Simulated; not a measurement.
# CH4, PBE: a self-consistent calculation at fixed positions

Program: an electronic-structure code (development build), plane waves with its own PAW datasets. The system is an isolated atom, molecule or cluster in a periodic box.

## Input

Lengths are in Å, energies in eV and positions fractional. Keys for the starting density, mixing and convergence are left out.

```yaml
crystal:
  lattice:
    - [13.611197, 0.0, 0.0]
    - [0.0, 13.521263, 0.0]
    - [0.0, 0.0, 13.616747]
  atoms:
    - { symbol: C, position: [0.48453407, 0.49822897, 0.505859154] }
    - { symbol: H, position: [0.461527558, 0.527752285, 0.439227854] }
    - { symbol: H, position: [0.560593054, 0.469633693, 0.488430532] }
    - { symbol: H, position: [0.439406946, 0.442329585, 0.529325786] }
    - { symbol: H, position: [0.496116588, 0.557670415, 0.560772146] }
kpoints:
  mp_grid: { grid: [1, 1, 1], shift: [0.0, 0.0, 0.0] }
magnetization:
  spin_polarized: false
scf:
  occupations: { method: fixed }
  lower_state_search: "off"
hamiltonian:
  pseudopotentials: { kind: paw }
  xc: pbe
basis:
  ecutwfc: 420
```

## Result

- Free energy: -315.5064 eV per cell, -63.1013 eV per atom (its zero depends on the PAW datasets)
- Valence electrons: 8
- k-points at the start of the run: 1
- Spin: not polarised

Electrons near each atom are the smooth valence density's integral over a sphere (radii in Å: C 1.06, H 0.66). The spheres may overlap, only waves up to 11 Å⁻¹ are summed, and the values aren't ionic charges.

| Atom | Electrons |
|---|---|
| C 1 | 4.67 |
| H 2 | 0.94 |
| H 3 | 0.83 |
| H 4 | 0.95 |
| H 5 | 0.85 |

Long-wave Fourier components of the smooth valence density, as its integral over the cell times exp(-iG·r), in electrons:

| h k l | d, Å | Re | Im |
|---|---|---|---|
| 0 0 1 | 13.617 | -7.65 | 0.26 |
| 1 0 0 | 13.611 | -7.63 | -0.64 |
| 0 1 0 | 13.521 | -7.65 | -0.06 |
| 1 0 1 | 9.627 | 7.33 | 0.35 |
| 1 0 -1 | 9.627 | 7.27 | 0.85 |
| 0 1 1 | 9.595 | 7.32 | -0.14 |
| 0 1 -1 | 9.595 | 7.34 | 0.31 |
| 1 1 0 | 9.593 | 7.30 | 0.63 |
| 1 -1 0 | 9.593 | 7.31 | 0.57 |
| 1 1 1 | 7.842 | -6.99 | -0.43 |
| 1 1 -1 | 7.842 | -6.98 | -0.81 |
| 1 -1 1 | 7.842 | -7.04 | -0.26 |
| 1 -1 -1 | 7.842 | -6.96 | -0.77 |
| 0 0 2 | 6.808 | 6.71 | -0.47 |

This state isn't known to be the ground state.
